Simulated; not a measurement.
# Sn2Ba2Zn2, r2SCAN: a self-consistent calculation at fixed positions

Program: an electronic-structure code (development build), plane waves with its own PAW datasets. The cell matches entry 1527804 of the Crystallography Open Database, at 0.987 times its volume per atom.

## Input

Lengths are in Å, energies in eV and positions fractional. Keys for the starting density, mixing and convergence are left out.

```yaml
crystal:
  lattice:
    - [2.338923, 4.05113, 0.0]
    - [-2.338923, 4.05113, 0.0]
    - [0.0, 0.0, 9.798688]
  atoms:
    - { symbol: Sn, position: [0.3333, 0.3334, 0.25] }
    - { symbol: Sn, position: [0.6666, 0.6667, 0.75] }
    - { symbol: Ba, position: [0.0, 0.0, 0.0] }
    - { symbol: Ba, position: [0.0, 0.0, 0.5] }
    - { symbol: Zn, position: [0.3333, 0.3334, 0.75] }
    - { symbol: Zn, position: [0.6666, 0.6667, 0.25] }
kpoints:
  mp_grid: { grid: [5, 5, 2], shift: [0.0, 0.0, 0.5] }
magnetization:
  spin_polarized: false
scf:
  occupations: { method: fermi_dirac }
  lower_state_search: "off"
hamiltonian:
  pseudopotentials: { kind: paw }
  xc: r2scan
basis:
  ecutwfc: 500
```

## Result

- Free energy: -30661.2999 eV per cell, -5110.2166 eV per atom (its zero depends on the PAW datasets)
- Energy extrapolated to zero smearing: -30661.2719 eV per cell
- Valence electrons: 72
- k-points at the start of the run: 9
- Spin: not polarised

Electrons near each atom are the smooth valence density's integral over a sphere (radii in Å: Sn 1.40, Ba 1.40, Zn 1.40). The spheres may overlap, only waves up to 11 Å⁻¹ are summed, and the values aren't ionic charges.

| Atom | Electrons |
|---|---|
| Sn 1 | 12.41 |
| Sn 2 | 12.41 |
| Ba 3 | 7.38 |
| Ba 4 | 7.38 |
| Zn 5 | 11.20 |
| Zn 6 | 11.20 |

Long-wave Fourier components of the smooth valence density, as the integral over the cell of the density times exp(-iG·r), in electrons:

| h k l | d, Å | Re | Im |
|---|---|---|---|
| 0 0 2 | 4.899 | -30.5 | 0.00 |
| 0 1 0 | 4.051 | -9.48 | 0.01 |
| 1 0 0 | 4.051 | -9.48 | -0.01 |
| 1 1 0 | 4.051 | -9.47 | 0.00 |
| 0 1 1 | 3.744 | -0.62 | 0.00 |
| 0 1 -1 | 3.744 | 0.62 | 0.00 |
| 1 0 1 | 3.744 | -0.62 | 0.00 |
| 1 0 -1 | 3.744 | 0.62 | 0.00 |
| 1 1 1 | 3.744 | 0.62 | 0.00 |
| 1 1 -1 | 3.744 | -0.62 | 0.00 |
| 0 1 2 | 3.122 | 24.4 | -0.01 |
| 0 1 -2 | 3.122 | 24.4 | -0.01 |
| 1 0 2 | 3.122 | 24.4 | 0.01 |
| 1 0 -2 | 3.122 | 24.4 | 0.01 |

This state isn't known to be the ground state.
